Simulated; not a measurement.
# MnMg11O12, PBE +U: a self-consistent calculation at fixed positions

Program: an electronic-structure code (development build), plane waves with its own PAW datasets. The cell is a crystal's, with a point defect. It was generated, and needn't be a real material.

## Input

Lengths are in Å, energies in eV and positions fractional. Keys for the starting density, mixing and convergence are left out.

```yaml
crystal:
  lattice:
    - [0.0, 4.19729802, 4.19729802]
    - [4.19729802, 0.0, 4.19729802]
    - [6.29594703, 6.29594703, 0.0]
  atoms:
    - { symbol: Mn, position: [0.0, 0.0, 0.0], spin: 4.0 }
    - { symbol: Mg, position: [0.0, 0.0, 0.333333333] }
    - { symbol: Mg, position: [0.0, 0.0, 0.666666667] }
    - { symbol: Mg, position: [0.0, 0.5, 0.0] }
    - { symbol: Mg, position: [0.0, 0.5, 0.333333333] }
    - { symbol: Mg, position: [0.0, 0.5, 0.666666667] }
    - { symbol: Mg, position: [0.5, 0.0, 0.0] }
    - { symbol: Mg, position: [0.5, 0.0, 0.333333333] }
    - { symbol: Mg, position: [0.5, 0.0, 0.666666667] }
    - { symbol: Mg, position: [0.5, 0.5, 0.0] }
    - { symbol: Mg, position: [0.5, 0.5, 0.333333333] }
    - { symbol: Mg, position: [0.5, 0.5, 0.666666667] }
    - { symbol: O, position: [0.25, 0.25, 0.166666667] }
    - { symbol: O, position: [0.25, 0.25, 0.5] }
    - { symbol: O, position: [0.249009196, 0.249009196, 0.833993869] }
    - { symbol: O, position: [0.249009196, 0.750990804, 0.166006131] }
    - { symbol: O, position: [0.25, 0.75, 0.5] }
    - { symbol: O, position: [0.249009196, 0.750990804, 0.833993869] }
    - { symbol: O, position: [0.750990804, 0.249009196, 0.166006131] }
    - { symbol: O, position: [0.75, 0.25, 0.5] }
    - { symbol: O, position: [0.750990804, 0.249009196, 0.833993869] }
    - { symbol: O, position: [0.750990804, 0.750990804, 0.166006131] }
    - { symbol: O, position: [0.75, 0.75, 0.5] }
    - { symbol: O, position: [0.75, 0.75, 0.833333333] }
kpoints:
  mp_grid: { grid: [4, 4, 3], shift: [0.5, 0.5, 0.0] }
magnetization:
  spin_polarized: true
scf:
  occupations: { method: gaussian, width: 0.0131 }
hamiltonian:
  pseudopotentials: { kind: paw }
  xc: pbe
  hubbard:
    projectors: all-electron-ortho-atomic
    sites: [{ species: Mn, l: d, u_eff: 5.9 }]
basis:
  ecutwfc: 420
total_charge: 1
```

## Result

- Free energy: -31909.9132 eV per cell, -1329.5797 eV per atom (its zero depends on the PAW datasets)
- Energy extrapolated to zero smearing: -31909.9132 eV per cell
- Valence electrons: 196
- k-points at the start of the run: 16
- Spin: collinear
- Total spin moment of the cell: about 4.0 μB

Electrons near each atom are the smooth valence density's integral over a sphere (radii in Å: Mn 1.40, Mg 1.40, O 0.95). The spheres may overlap, only waves up to 11 Å⁻¹ are summed, and the values aren't ionic charges. The spin moments are the program's own, from other spheres that don't overlap.

| Atom | Electrons | Spin moment, μB |
|---|---|---|
| Mn 1 | 14.55 | 3.81 |
| Mg 2 | 9.75 | 0.00 |
| Mg 3 | 9.75 | 0.00 |
| Mg 4 | 9.76 | 0.00 |
| Mg 5 | 9.75 | 0.00 |
| Mg 6 | 9.75 | 0.00 |
| Mg 7 | 9.76 | 0.00 |
| Mg 8 | 9.75 | 0.00 |
| Mg 9 | 9.75 | 0.00 |
| Mg 10 | 9.76 | 0.00 |
| Mg 11 | 9.70 | 0.00 |
| Mg 12 | 9.70 | 0.00 |
| O 13 | 5.79 | 0.00 |
| O 14 | 5.79 | 0.00 |
| O 15 | 5.76 | -0.07 |
| O 16 | 5.77 | -0.04 |
| O 17 | 5.78 | -0.01 |
| O 18 | 5.77 | -0.04 |
| O 19 | 5.77 | -0.04 |
| O 20 | 5.78 | -0.01 |
| O 21 | 5.77 | -0.04 |
| O 22 | 5.76 | -0.07 |
| O 23 | 5.79 | 0.00 |
| O 24 | 5.79 | 0.00 |

Eigenvalues of the Hubbard occupation matrices (spin up; spin down):

- Mn 1 3d: 0.78 0.90 1.00 1.00 1.00; 0.04 0.04 0.04 0.14 0.14

Long-wave Fourier components of the smooth valence density, as its integral over the cell times exp(-iG·r), in electrons:

| h k l | d, Å | Re | Im |
|---|---|---|---|
| 0 0 1 | 7.270 | 4.56 | 0.00 |
| 1 1 1 | 5.141 | 4.36 | 0.00 |
| 0 1 0 | 4.847 | 4.35 | 0.00 |
| 0 1 1 | 4.847 | 4.09 | 0.00 |
| 1 0 0 | 4.847 | 4.35 | 0.00 |
| 1 0 1 | 4.847 | 4.09 | 0.00 |
| 1 1 0 | 4.197 | 3.78 | 0.00 |
| 1 1 2 | 4.197 | 4.13 | 0.00 |
| 0 0 2 | 3.635 | 4.04 | 0.00 |
| 0 1 2 | 3.526 | 3.33 | 0.00 |
| 0 1 -1 | 3.526 | 3.73 | 0.00 |
| 1 0 2 | 3.526 | 3.33 | 0.00 |
| 1 0 -1 | 3.526 | 3.73 | 0.00 |
| 1 1 3 | 2.968 | 3.09 | 0.00 |

This state isn't known to be the ground state.
